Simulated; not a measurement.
# F6ReK2, r2SCAN: a self-consistent calculation at fixed positions

Program: an electronic-structure code (development build), plane waves with its own PAW datasets. The cell is a slab in vacuum. It was generated, and needn't be a real material.

## Input

Lengths are in Å, energies in eV and positions fractional. Keys for the starting density, mixing and convergence are left out.

```yaml
crystal:
  lattice:
    - [5.778001, 0.0, 0.0]
    - [2.878833, 6.780497, 0.0]
    - [0.0, 0.0, 19.7095441]
  atoms:
    - { symbol: F, position: [0.311209, 0.38708, 0.54316342] }
    - { symbol: F, position: [0.22924, 0.102658, 0.44236698] }
    - { symbol: F, position: [0.73067, 0.102234, 0.43126315] }
    - { symbol: F, position: [0.011252, 0.965809, 0.54425591] }
    - { symbol: F, position: [0.412537, 0.692116, 0.48222949] }
    - { symbol: F, position: [0.929242, 0.693926, 0.46483409] }
    - { symbol: Re, position: [0.069611, 0.890896, 0.45360053] }
    - { symbol: K, position: [0.490657, 0.957957, 0.56873685] }
    - { symbol: K, position: [0.80302, 0.409563, 0.51595517] }
kpoints:
  mp_grid: { grid: [4, 3, 1], shift: [0.0, 0.5, 0.0] }
magnetization:
  spin_polarized: false
scf:
  occupations: { method: fermi_dirac, width: 0.1065 }
  lower_state_search: "off"
hamiltonian:
  pseudopotentials: { kind: paw }
  xc: r2scan
efield:
  axis: 3
  dipole_correction: true
basis:
  ecutwfc: 500
```

## Result

- Free energy: -18825.2814 eV per cell, -2091.6979 eV per atom (its zero depends on the PAW datasets)
- Energy extrapolated to zero smearing: -18825.1251 eV per cell
- Valence electrons: 75
- k-points at the start of the run: 7
- Spin: not polarised

Electrons near each atom are the smooth valence density's integral over a sphere (radii in Å: F 0.96, Re 1.40, K 1.40). The spheres may overlap, only waves up to 11 Å⁻¹ are summed, and the values aren't ionic charges.

| Atom | Electrons |
|---|---|
| F 1 | 6.65 |
| F 2 | 6.65 |
| F 3 | 6.67 |
| F 4 | 6.78 |
| F 5 | 6.71 |
| F 6 | 6.72 |
| Re 7 | 13.75 |
| K 8 | 7.79 |
| K 9 | 7.81 |

Long-wave Fourier components of the smooth valence density, as the integral over the cell of the density times exp(-iG·r), in electrons:

| h k l | d, Å | Re | Im |
|---|---|---|---|
| 0 0 1 | 19.709 | -71.0 | -3.66 |
| 0 0 2 | 9.855 | 59.8 | 6.78 |
| 0 1 0 | 6.780 | 18.0 | 7.11 |
| 0 0 3 | 6.570 | -43.6 | -8.91 |
| 0 1 1 | 6.412 | -14.4 | -10.6 |
| 0 1 -1 | 6.412 | -17.6 | -3.66 |
| 0 1 2 | 5.586 | 7.02 | 13.6 |
| 0 1 -2 | 5.586 | 13.7 | 0.72 |
| 1 0 0 | 5.319 | 10.1 | -6.21 |
| 1 1 0 | 5.313 | 11.1 | 1.79 |
| 1 0 1 | 5.135 | -9.28 | 0.81 |
| 1 0 -1 | 5.135 | -10.6 | 11.0 |
| 1 1 1 | 5.130 | -9.69 | -5.67 |
| 1 1 -1 | 5.130 | -12.2 | 2.87 |

This state isn't known to be the ground state.
